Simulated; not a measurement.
# Dy4In2Ge4, PBE: a self-consistent calculation at fixed positions

Program: an electronic-structure code (development build), plane waves with its own PAW datasets. The cell is strained, with displaced atoms. It was generated, and needn't be a real material.

## Input

Lengths are in Å, energies in eV and positions fractional. Keys for the starting density, mixing and convergence are left out.

```yaml
crystal:
  lattice:
    - [7.287743, 0.021903, 0.042534]
    - [0.021903, 7.467544, -0.003418]
    - [0.024306, -0.001953, 4.202609]
  atoms:
    - { symbol: Dy, position: [0.162875, 0.682435, 0.519532] }
    - { symbol: Dy, position: [0.318199, 0.181297, 0.471956] }
    - { symbol: Dy, position: [0.842879, 0.310834, 0.490576] }
    - { symbol: Dy, position: [0.677201, 0.838379, 0.489493] }
    - { symbol: In, position: [0.003824, 0.991778, 0.038058] }
    - { symbol: In, position: [0.499594, 0.512265, 0.01949] }
    - { symbol: Ge, position: [0.380985, 0.883291, 0.982164] }
    - { symbol: Ge, position: [0.118941, 0.371901, 0.038552] }
    - { symbol: Ge, position: [0.623307, 0.123851, 0.01628] }
    - { symbol: Ge, position: [0.902306, 0.608969, 0.970816] }
kpoints:
  mp_grid: { grid: [3, 3, 4], shift: [0.5, 0.0, 0.0] }
magnetization:
  spin_polarized: false
scf:
  occupations: { method: fermi_dirac }
  lower_state_search: "off"
hamiltonian:
  pseudopotentials: { kind: paw }
  xc: pbe
basis:
  ecutwfc: 420
```

## Result

- Free energy: -70789.2390 eV per cell, -7078.9239 eV per atom (its zero depends on the PAW datasets)
- Energy extrapolated to zero smearing: -70787.7140 eV per cell
- Valence electrons: 162
- k-points at the start of the run: 19
- Spin: not polarised

Electrons near each atom are the smooth valence density's integral over a sphere (radii in Å: Dy 1.40, In 1.40, Ge 1.40). The spheres may overlap, only waves up to 11 Å⁻¹ are summed, and the values aren't ionic charges.

| Atom | Electrons |
|---|---|
| Dy 1 | 17.98 |
| Dy 2 | 17.96 |
| Dy 3 | 17.94 |
| Dy 4 | 17.92 |
| In 5 | 11.49 |
| In 6 | 11.40 |
| Ge 7 | 13.08 |
| Ge 8 | 13.17 |
| Ge 9 | 13.06 |
| Ge 10 | 13.13 |

Long-wave Fourier components of the smooth valence density, as its integral over the cell times exp(-iG·r), in electrons:

| h k l | d, Å | Re | Im |
|---|---|---|---|
| 0 1 0 | 7.467 | 2.79 | -1.45 |
| 1 0 0 | 7.287 | 5.25 | -1.99 |
| 1 1 0 | 5.231 | -18.9 | 1.36 |
| 1 -1 0 | 5.200 | -20.0 | 3.07 |
| 0 0 1 | 4.202 | 2.43 | -6.78 |
| 0 2 0 | 3.734 | -15.2 | 0.82 |
| 0 1 -1 | 3.664 | 6.13 | 3.51 |
| 0 1 1 | 3.661 | -10.7 | -1.71 |
| 1 0 1 | 3.659 | -3.06 | -0.29 |
| 2 0 0 | 3.644 | -7.17 | -1.10 |
| 1 0 -1 | 3.622 | -1.89 | -1.30 |
| 1 2 0 | 3.331 | -13.0 | 2.81 |
| 1 -2 0 | 3.315 | 6.51 | 2.70 |
| 1 1 1 | 3.288 | 6.42 | -0.13 |

This state isn't known to be the ground state.
